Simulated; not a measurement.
# Eu2Mn2O6, a composed functional +U: a self-consistent calculation at fixed positions

Program: an electronic-structure code (development build), plane waves with its own PAW datasets. The cell is a known structure type with other elements put in, at an estimated volume. It was generated, and needn't be a real material.

## Input

Lengths are in Å, energies in eV and positions fractional. Keys for the starting density, mixing and convergence are left out.

```yaml
crystal:
  lattice:
    - [0.0, 5.653073, 0.0]
    - [5.653073, 0.0, 0.0]
    - [2.826536, 2.826536, -4.001754]
  atoms:
    - { symbol: Eu, position: [0.75, 0.25, 0.5], spin: 7.0 }
    - { symbol: Eu, position: [0.25, 0.75, 0.5], spin: 7.0 }
    - { symbol: Mn, position: [0.0, 0.0, 0.0], spin: 4.5 }
    - { symbol: Mn, position: [0.5, 0.5, 0.0], spin: 4.5 }
    - { symbol: O, position: [0.735, 0.235, 0.0] }
    - { symbol: O, position: [0.235, 0.265, 0.0] }
    - { symbol: O, position: [0.265, 0.765, 0.0] }
    - { symbol: O, position: [0.765, 0.735, 0.0] }
    - { symbol: O, position: [0.25, 0.25, 0.5] }
    - { symbol: O, position: [0.75, 0.75, 0.5] }
kpoints:
  mp_grid: { grid: [4, 4, 5], shift: [0.0, 0.0, 0.5] }
magnetization:
  spin_polarized: true
scf:
  occupations: { method: fermi_dirac }
hamiltonian:
  pseudopotentials: { kind: paw }
  xc: { exchange: { rpbe: 0.29, b88: 0.71 }, correlation: pbe }
  hubbard:
    sites:
      - { species: Eu, l: f, u_eff: 5.94 }
      - { species: Mn, l: d, u_eff: 1.8 }
      - { species: O, l: p, u_eff: 6.67 }
    projectors: atomic
basis:
  ecutwfc: 420
```

## Result

- Free energy: -28797.3838 eV per cell, -2879.7384 eV per atom (its zero depends on the PAW datasets)
- Energy extrapolated to zero smearing: -28797.3003 eV per cell
- Valence electrons: 100
- k-points at the start of the run: 27
- Spin: collinear
- Total spin moment of the cell: about 20.0 μB

Electrons near each atom are the smooth valence density's integral over a sphere (radii in Å: Eu 1.40, Mn 1.40, O 0.95). The spheres may overlap, only waves up to 11 Å⁻¹ are summed, and the values aren't ionic charges. The spin moments are the program's own, from other spheres that don't overlap.

| Atom | Electrons | Spin moment, μB |
|---|---|---|
| Eu 1 | 14.43 | 6.36 |
| Eu 2 | 14.43 | 6.36 |
| Mn 3 | 14.83 | 3.29 |
| Mn 4 | 14.83 | 3.29 |
| O 5 | 5.73 | -0.07 |
| O 6 | 5.73 | -0.07 |
| O 7 | 5.73 | -0.07 |
| O 8 | 5.73 | -0.07 |
| O 9 | 5.73 | -0.08 |
| O 10 | 5.73 | -0.08 |

Long-wave Fourier components of the smooth valence density, as its integral over the cell times exp(-iG·r), in electrons:

| h k l | d, Å | Re | Im |
|---|---|---|---|
| 0 0 1 | 4.002 | 10.3 | 0.00 |
| 1 1 1 | 3.997 | 10.1 | 0.00 |
| 1 -1 0 | 3.997 | 10.1 | 0.00 |
| 1 -1 -1 | 2.828 | 28.7 | 0.00 |
| 1 1 0 | 2.828 | 28.7 | 0.00 |
| 1 1 2 | 2.828 | 28.7 | 0.00 |
| 1 -1 1 | 2.828 | 28.7 | 0.00 |
| 0 2 1 | 2.826 | 29.2 | 0.00 |
| 2 0 1 | 2.826 | 29.2 | 0.00 |
| 1 -2 -1 | 2.411 | -2.87 | 0.00 |
| 1 2 1 | 2.411 | 2.87 | 0.00 |
| 1 2 2 | 2.411 | 2.87 | 0.00 |
| 1 -2 0 | 2.411 | -2.88 | 0.00 |
| 2 1 1 | 2.411 | -2.87 | 0.00 |

This state isn't known to be the ground state.
